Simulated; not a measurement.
# PRhGe3, HSE06 with spin-orbit coupling: a self-consistent calculation at fixed positions

Program: an electronic-structure code (development build), plane waves with its own PAW datasets. The cell is a known structure type with other elements put in, at an estimated volume. It was generated, and needn't be a real material.

## Input

Lengths are in Å, energies in eV and positions fractional. Keys for the starting density, mixing and convergence are left out.

```yaml
crystal:
  lattice:
    - [0.0, 4.215931, 0.0]
    - [4.215931, 0.0, 0.0]
    - [2.107965, 2.107965, -4.81491]
  atoms:
    - { symbol: P, position: [0.0, 0.0, 0.0] }
    - { symbol: Rh, position: [0.6636, 0.6636, 0.6728] }
    - { symbol: Ge, position: [0.43307, 0.43307, 0.13386] }
    - { symbol: Ge, position: [0.75686, 0.25686, 0.48628] }
    - { symbol: Ge, position: [0.25686, 0.75686, 0.48628] }
kpoints:
  mp_grid: { grid: [3, 3, 2], shift: [0, 0, 0] }
magnetization:
  noncollinear: true
  spin_orbit: true
scf:
  occupations: { method: fermi_dirac }
hamiltonian:
  pseudopotentials: { kind: paw_fr }
  xc: hse06
basis:
  ecutwfc: 420
```

## Result

The hybrid ran on the mesh above. Its free energy and density were then corrected to a 5×5×4 mesh, by adding the change that a PBE run showed between the two meshes.

- Free energy: -20042.6771 eV per cell, -4008.5354 eV per atom (its zero depends on the PAW datasets)
- Valence electrons: 64
- k-points at the start of the run: 8
- Spin: spinor wavefunctions, with every site's spin moment under 0.01 μB

Electrons near each atom are the smooth valence density's integral over a sphere (radii in Å: P 1.39, Rh 1.40, Ge 1.40). The spheres may overlap, only waves up to 11 Å⁻¹ are summed, and the values aren't ionic charges.

| Atom | Electrons |
|---|---|
| P 1 | 4.01 |
| Rh 2 | 16.98 |
| Ge 3 | 13.14 |
| Ge 4 | 13.23 |
| Ge 5 | 13.23 |

Long-wave Fourier components of the smooth valence density, as its integral over the cell times exp(-iG·r), in electrons:

| h k l | d, Å | Re | Im |
|---|---|---|---|
| 0 0 1 | 4.815 | -18.8 | 1.65 |
| 0 1 0 | 3.862 | -13.9 | 6.51 |
| 1 0 0 | 3.862 | -13.9 | 6.51 |
| 0 1 1 | 3.862 | -13.9 | -6.50 |
| 1 0 1 | 3.862 | -13.9 | -6.50 |
| 1 1 1 | 2.981 | 2.76 | 0.00 |
| 1 -1 0 | 2.981 | 2.77 | 0.00 |
| 0 1 2 | 2.554 | 7.64 | 7.79 |
| 0 1 -1 | 2.554 | 7.64 | -7.79 |
| 1 0 2 | 2.554 | 7.64 | 7.79 |
| 1 0 -1 | 2.554 | 7.64 | -7.79 |
| 1 1 0 | 2.535 | 19.8 | -3.12 |
| 1 1 2 | 2.535 | 19.8 | 3.11 |
| 1 -1 1 | 2.535 | 19.8 | 3.11 |

This state isn't known to be the ground state.
